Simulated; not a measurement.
# TiKCl3, a composed functional: a self-consistent calculation at fixed positions

Program: an electronic-structure code (development build), plane waves with its own PAW datasets. The cell is a known structure type with other elements put in, at an estimated volume. It was generated, and needn't be a real material.

## Input

Lengths are in Å, energies in eV and positions fractional. Keys for the starting density, mixing and convergence are left out.

```yaml
crystal:
  lattice:
    - [4.88160686, 0.0, 0.0]
    - [0.0, 4.88160686, 0.0]
    - [0.0, 0.0, 4.88160686]
  atoms:
    - { symbol: Ti, position: [0.0, 0.0, 0.0], spin: 1.0 }
    - { symbol: K, position: [0.5, 0.5, 0.5] }
    - { symbol: Cl, position: [0.5, 0.0, 0.0] }
    - { symbol: Cl, position: [0.0, 0.5, 0.0] }
    - { symbol: Cl, position: [0.0, 0.0, 0.5] }
kpoints:
  mp_grid: { grid: [4, 4, 4], shift: [0, 0, 0] }
magnetization:
  spin_polarized: true
scf:
  occupations: { method: fermi_dirac, width: 0.0534 }
hamiltonian:
  pseudopotentials: { kind: paw }
  xc: { preset: r2scan0, exx: 0.07 }
basis:
  ecutwfc: 500
```

## Result

- Free energy: -7306.6390 eV per cell, -1461.3278 eV per atom (its zero depends on the PAW datasets)
- Energy extrapolated to zero smearing: -7306.6382 eV per cell
- Valence electrons: 42
- k-points at the start of the run: 10
- Spin: collinear
- Total spin moment of the cell: about 2.0 μB

Electrons near each atom are the smooth valence density's integral over a sphere (radii in Å: Ti 1.40, K 1.40, Cl 1.28). The spheres may overlap, only waves up to 11 Å⁻¹ are summed, and the values aren't ionic charges. The spin moments are the program's own, from other spheres that don't overlap.

| Atom | Electrons | Spin moment, μB |
|---|---|---|
| Ti 1 | 10.99 | 1.49 |
| K 2 | 7.79 | 0.00 |
| Cl 3 | 6.34 | 0.02 |
| Cl 4 | 6.34 | 0.02 |
| Cl 5 | 6.34 | 0.02 |

Long-wave Fourier components of the smooth valence density, as its integral over the cell times exp(-iG·r), in electrons:

| h k l | d, Å | Re | Im |
|---|---|---|---|
| 0 0 1 | 4.882 | 8.18 | 0.00 |
| 0 1 0 | 4.882 | 8.18 | 0.00 |
| 1 0 0 | 4.882 | 8.18 | 0.00 |
| 0 1 1 | 3.452 | 9.41 | 0.00 |
| 0 1 -1 | 3.452 | 9.50 | 0.00 |
| 1 0 1 | 3.452 | 9.41 | 0.00 |
| 1 0 -1 | 3.452 | 9.50 | 0.00 |
| 1 1 0 | 3.452 | 9.50 | 0.00 |
| 1 -1 0 | 3.452 | 9.41 | 0.00 |
| 1 1 1 | 2.818 | -7.40 | 0.00 |
| 1 1 -1 | 2.818 | -7.35 | 0.00 |
| 1 -1 1 | 2.818 | -7.40 | 0.00 |
| 1 -1 -1 | 2.818 | -7.40 | 0.00 |
| 0 0 2 | 2.441 | 17.5 | 0.00 |

This state isn't known to be the ground state.
